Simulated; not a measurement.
# S2F2Ho2, PBEsol +U: a self-consistent calculation at fixed positions

Program: an electronic-structure code (development build), plane waves with its own PAW datasets. The cell is a known structure type with other elements put in, at an estimated volume. It was generated, and needn't be a real material.

## Input

Lengths are in Å, energies in eV and positions fractional. Keys for the starting density, mixing and convergence are left out.

```yaml
crystal:
  lattice:
    - [3.880467, 0.0, 0.0]
    - [0.0, 3.880467, 0.0]
    - [0.0, 0.0, 6.813205]
  atoms:
    - { symbol: S, position: [0.25, 0.25, 0.6486] }
    - { symbol: S, position: [0.75, 0.75, 0.3514] }
    - { symbol: F, position: [0.75, 0.25, 0.0] }
    - { symbol: F, position: [0.25, 0.75, 0.0] }
    - { symbol: Ho, position: [0.25, 0.25, 0.23007], spin: 4.0 }
    - { symbol: Ho, position: [0.75, 0.75, 0.76993], spin: -4.0 }
kpoints:
  mp_grid: { grid: [5, 5, 3], shift: [0.5, 0.5, 0.5] }
magnetization:
  spin_polarized: true
scf:
  occupations: { method: fermi_dirac, width: 0.0162 }
hamiltonian:
  pseudopotentials: { kind: paw }
  xc: pbesol
  hubbard:
    projectors: all-electron-ortho-atomic
    sites: [{ species: Ho, l: f, u_eff: 3.95 }]
    double_counting: amf
basis:
  ecutwfc: 420
```

## Result

- Free energy: -25804.1750 eV per cell, -4300.6958 eV per atom (its zero depends on the PAW datasets)
- Energy extrapolated to zero smearing: -25804.1750 eV per cell
- Valence electrons: 68
- k-points at the start of the run: 38 (the crystal's symmetry wasn't imposed)
- Spin: collinear
- Total spin moment of the cell: about 0.0 μB

Electrons near each atom are the smooth valence density's integral over a sphere (radii in Å: S 1.32, F 0.96, Ho 1.40). The spheres may overlap, only waves up to 11 Å⁻¹ are summed, and the values aren't ionic charges. The spin moments are the program's own, from other spheres that don't overlap.

| Atom | Electrons | Spin moment, μB |
|---|---|---|
| S 1 | 5.36 | 0.00 |
| S 2 | 5.36 | 0.00 |
| F 3 | 6.69 | 0.00 |
| F 4 | 6.69 | 0.00 |
| Ho 5 | 18.64 | 3.92 |
| Ho 6 | 18.64 | -3.92 |

Long-wave Fourier components of the smooth valence density, as its integral over the cell times exp(-iG·r), in electrons:

| h k l | d, Å | Re | Im |
|---|---|---|---|
| 0 0 1 | 6.813 | 11.8 | 0.00 |
| 0 0 2 | 3.407 | -18.4 | 0.00 |
| 0 1 1 | 3.372 | -23.4 | 0.00 |
| 0 1 -1 | 3.372 | 23.4 | 0.00 |
| 1 0 1 | 3.372 | -23.4 | 0.00 |
| 1 0 -1 | 3.372 | 23.4 | 0.00 |
| 1 1 0 | 2.744 | -19.2 | 0.00 |
| 1 -1 0 | 2.744 | 19.2 | 0.00 |
| 0 1 2 | 2.560 | -9.51 | 0.00 |
| 0 1 -2 | 2.560 | 9.51 | 0.00 |
| 1 0 2 | 2.560 | -9.51 | 0.00 |
| 1 0 -2 | 2.560 | 9.51 | 0.00 |
| 1 1 1 | 2.545 | 9.19 | 0.00 |
| 1 1 -1 | 2.545 | 9.19 | 0.00 |

This state isn't known to be the ground state. An open f shell has many self-consistent states, and a run often ends in a higher one.
